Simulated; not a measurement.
# NiS6Rh, r2SCAN: a self-consistent calculation at fixed positions

Program: an electronic-structure code (development build), plane waves with its own PAW datasets. The cell is a known structure type with other elements put in, at an estimated volume. It was generated, and needn't be a real material.

## Input

Lengths are in Å, energies in eV and positions fractional. Keys for the starting density, mixing and convergence are left out.

```yaml
crystal:
  lattice:
    - [5.846881, 0.0, 0.0]
    - [-2.92344, 5.063553, 0.0]
    - [-2.92344, 1.687851, 5.408068]
  atoms:
    - { symbol: Ni, position: [0.5, 0.5, 0.5] }
    - { symbol: S, position: [0.242, 0.118, 0.751] }
    - { symbol: S, position: [0.882, 0.373, 0.751] }
    - { symbol: S, position: [0.627, 0.758, 0.751] }
    - { symbol: S, position: [0.758, 0.882, 0.249] }
    - { symbol: S, position: [0.118, 0.627, 0.249] }
    - { symbol: S, position: [0.373, 0.242, 0.249] }
    - { symbol: Rh, position: [0.0, 0.0, 0.0] }
kpoints:
  mp_grid: { grid: [4, 4, 4], shift: [0.0, 0.0, 0.0] }
magnetization:
  spin_polarized: false
scf:
  occupations: { method: fermi_dirac }
  lower_state_search: "off"
hamiltonian:
  pseudopotentials: { kind: paw }
  xc: r2scan
basis:
  ecutwfc: 500
```

## Result

- Free energy: -17692.3044 eV per cell, -2211.5381 eV per atom (its zero depends on the PAW datasets)
- Energy extrapolated to zero smearing: -17692.1699 eV per cell
- Valence electrons: 71
- k-points at the start of the run: 14
- Spin: not polarised

Electrons near each atom are the smooth valence density's integral over a sphere (radii in Å: Ni 1.38, S 1.32, Rh 1.40). The spheres may overlap, only waves up to 11 Å⁻¹ are summed, and the values aren't ionic charges.

| Atom | Electrons |
|---|---|
| Ni 1 | 17.86 |
| S 2 | 5.17 |
| S 3 | 5.17 |
| S 4 | 5.17 |
| S 5 | 5.17 |
| S 6 | 5.17 |
| S 7 | 5.17 |
| Rh 8 | 16.97 |

Long-wave Fourier components of the smooth valence density, as its integral over the cell times exp(-iG·r), in electrons:

| h k l | d, Å | Re | Im |
|---|---|---|---|
| 0 0 1 | 5.408 | -1.63 | 0.00 |
| 1 0 0 | 4.834 | -1.21 | 0.00 |
| 1 -1 -1 | 4.834 | -1.21 | 0.00 |
| 0 1 0 | 4.834 | -1.21 | 0.00 |
| 1 0 -1 | 4.295 | 31.5 | 0.00 |
| 1 -1 0 | 4.295 | 31.5 | 0.00 |
| 0 1 1 | 4.295 | 31.5 | 0.00 |
| 1 0 1 | 3.166 | 22.8 | 0.00 |
| 0 1 -1 | 3.166 | 22.8 | 0.00 |
| 1 -1 -2 | 3.166 | 22.8 | 0.00 |
| 2 -1 -1 | 2.923 | 16.9 | 0.00 |
| 1 1 0 | 2.923 | 16.9 | 0.00 |
| 1 -2 -1 | 2.923 | 16.9 | 0.00 |
| 1 0 -2 | 2.732 | -3.49 | 0.00 |

This state isn't known to be the ground state.
